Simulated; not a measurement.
# Si2Fe4O8, PBE +U: a self-consistent calculation at fixed positions

Program: an electronic-structure code (development build), plane waves with its own PAW datasets. The cell is a known structure type with other elements put in, at an estimated volume. It was generated, and needn't be a real material.

## Input

Lengths are in Å, energies in eV and positions fractional. Keys for the starting density, mixing and convergence are left out.

```yaml
crystal:
  lattice:
    - [0.0, 5.53547666, 0.0]
    - [4.8375251, -2.76773883, 0.0]
    - [0.0, 0.0, -4.68830803]
  atoms:
    - { symbol: Si, position: [0.333, 0.666, 0.1013] }
    - { symbol: Si, position: [0.667, 0.334, 0.8987] }
    - { symbol: Fe, position: [0.0, 0.0, 0.0], spin: 4.0 }
    - { symbol: Fe, position: [0.5, 0.0, 0.5], spin: 4.0 }
    - { symbol: Fe, position: [0.5, 0.5, 0.5], spin: 4.0 }
    - { symbol: Fe, position: [0.0, 0.5, 0.5], spin: 4.0 }
    - { symbol: O, position: [0.8194, 0.6388, 0.778] }
    - { symbol: O, position: [0.1806, 0.3612, 0.222] }
    - { symbol: O, position: [0.3341, 0.6682, 0.7647] }
    - { symbol: O, position: [0.6659, 0.3318, 0.2353] }
    - { symbol: O, position: [0.3611, 0.1816, 0.7747] }
    - { symbol: O, position: [0.1795, 0.8184, 0.2253] }
    - { symbol: O, position: [0.6389, 0.8184, 0.2253] }
    - { symbol: O, position: [0.8205, 0.1816, 0.7747] }
kpoints:
  mp_grid: { grid: [4, 4, 4], shift: [0.0, 0.0, 0.0] }
magnetization:
  spin_polarized: true
scf:
  occupations: { method: fermi_dirac, width: 0.0241 }
  lower_state_search: full
hamiltonian:
  pseudopotentials: { kind: paw }
  xc: pbe
  hubbard:
    projectors: all-electron-ortho-atomic
    sites: [{ species: Fe, l: d, u_eff: 6.33 }]
basis:
  ecutwfc: 420
```

## Result

- Free energy: -23725.9076 eV per cell, -1694.7077 eV per atom (its zero depends on the PAW datasets)
- Energy extrapolated to zero smearing: -23725.9076 eV per cell
- Valence electrons: 120
- k-points at the start of the run: 36 (the crystal's symmetry wasn't imposed)
- Spin: collinear
- Total spin moment of the cell: about 0.0 μB

Electrons near each atom are the smooth valence density's integral over a sphere (radii in Å: Si 1.40, Fe 1.40, O 0.95). The spheres may overlap, only waves up to 11 Å⁻¹ are summed, and the values aren't ionic charges. The spin moments are the program's own, from other spheres that don't overlap.

| Atom | Electrons | Spin moment, μB |
|---|---|---|
| Si 1 | 8.57 | 0.00 |
| Si 2 | 8.57 | 0.00 |
| Fe 3 | 15.83 | -3.42 |
| Fe 4 | 16.27 | 3.36 |
| Fe 5 | 16.27 | -3.36 |
| Fe 6 | 16.27 | 3.35 |
| O 7 | 5.99 | -0.02 |
| O 8 | 5.99 | -0.02 |
| O 9 | 6.01 | 0.03 |
| O 10 | 6.01 | 0.03 |
| O 11 | 5.99 | -0.02 |
| O 12 | 5.99 | 0.04 |
| O 13 | 5.99 | -0.02 |
| O 14 | 5.99 | 0.04 |

Long-wave Fourier components of the smooth valence density, as the integral over the cell of the density times exp(-iG·r), in electrons:

| h k l | d, Å | Re | Im |
|---|---|---|---|
| 0 1 0 | 4.838 | -5.54 | 0.00 |
| 1 -1 0 | 4.805 | -5.46 | 0.00 |
| 1 0 0 | 4.805 | -5.44 | 0.00 |
| 0 0 1 | 4.688 | -17.4 | 0.00 |
| 0 1 1 | 3.367 | 25.9 | 0.00 |
| 0 1 -1 | 3.367 | 19.5 | 0.00 |
| 1 -1 1 | 3.356 | 25.9 | 0.00 |
| 1 -1 -1 | 3.356 | 19.8 | 0.00 |
| 1 0 1 | 3.356 | 19.8 | 0.00 |
| 1 0 -1 | 3.356 | 26.0 | 0.00 |
| 1 -2 0 | 2.787 | 2.33 | 0.00 |
| 1 1 0 | 2.787 | 2.40 | 0.00 |
| 2 -1 0 | 2.768 | 2.26 | 0.00 |
| 0 2 0 | 2.419 | 23.8 | 0.00 |

This state isn't known to be the ground state.
